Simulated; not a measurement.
# PbVF3, a composed functional: a self-consistent calculation at fixed positions

Program: an electronic-structure code (development build), plane waves with its own PAW datasets. The cell is a known structure type with other elements put in, then strained and with its atoms displaced. It was generated, and needn't be a real material.

## Input

Lengths are in Å, energies in eV and positions fractional. Keys for the starting density, mixing and convergence are left out.

```yaml
crystal:
  lattice:
    - [4.034992, 0.003628, -0.001118]
    - [0.003628, 4.042963, 0.007113]
    - [-0.001379, 0.008778, 5.024093]
  atoms:
    - { symbol: Pb, position: [0.990855, 0.002173, 0.997797] }
    - { symbol: V, position: [0.500813, 0.504421, 0.55954], spin: 2.0 }
    - { symbol: F, position: [0.500155, 0.527524, 0.208943] }
    - { symbol: F, position: [0.480565, 0.992789, 0.697445] }
    - { symbol: F, position: [0.004154, 0.508568, 0.714753] }
kpoints:
  mp_grid: { grid: [3, 3, 2], shift: [0, 0, 0] }
magnetization:
  spin_polarized: true
scf:
  occupations: { method: fermi_dirac }
hamiltonian:
  pseudopotentials: { kind: paw }
  xc:
    exchange: pbe
    correlation: pbe
    exx: { coeff: 0.337, omega: 0.318 }
basis:
  ecutwfc: 420
```

## Result

The hybrid ran on the mesh above. Its free energy and density were then corrected to a 5×5×4 mesh, by adding the change that a PBE run showed between the two meshes.

- Free energy: -17247.8510 eV per cell, -3449.5702 eV per atom (its zero depends on the PAW datasets)
- Valence electrons: 48
- k-points at the start of the run: 10
- Spin: collinear
- Total spin moment of the cell: about 3.2 μB

Electrons near each atom are the smooth valence density's integral over a sphere (radii in Å: Pb 1.40, V 1.40, F 0.96). The spheres may overlap, only waves up to 11 Å⁻¹ are summed, and the values aren't ionic charges. The spin moments are the program's own, from other spheres that don't overlap.

| Atom | Electrons | Spin moment, μB |
|---|---|---|
| Pb 1 | 11.79 | 0.00 |
| V 2 | 12.51 | 1.98 |
| F 3 | 6.82 | 0.05 |
| F 4 | 6.78 | 0.03 |
| F 5 | 6.77 | 0.02 |

Long-wave Fourier components of the smooth valence density, as its integral over the cell times exp(-iG·r), in electrons:

| h k l | d, Å | Re | Im |
|---|---|---|---|
| 0 0 1 | 5.024 | -1.17 | 10.1 |
| 0 1 0 | 4.043 | -6.41 | 1.82 |
| 1 0 0 | 4.035 | -6.50 | -0.31 |
| 0 1 1 | 3.155 | 14.2 | 1.96 |
| 1 0 -1 | 3.147 | 14.2 | -1.97 |
| 1 0 1 | 3.145 | 15.7 | 3.32 |
| 0 1 -1 | 3.144 | 13.5 | -2.44 |
| 1 1 0 | 2.858 | 9.90 | -1.37 |
| 1 -1 0 | 2.853 | 9.80 | 1.07 |
| 0 0 2 | 2.512 | -1.25 | -12.5 |
| 1 1 1 | 2.487 | 2.71 | -10.8 |
| 1 -1 -1 | 2.484 | 1.84 | 12.0 |
| 1 1 -1 | 2.482 | 3.41 | 11.7 |
| 1 -1 1 | 2.478 | 4.28 | -10.7 |

This state isn't known to be the ground state.
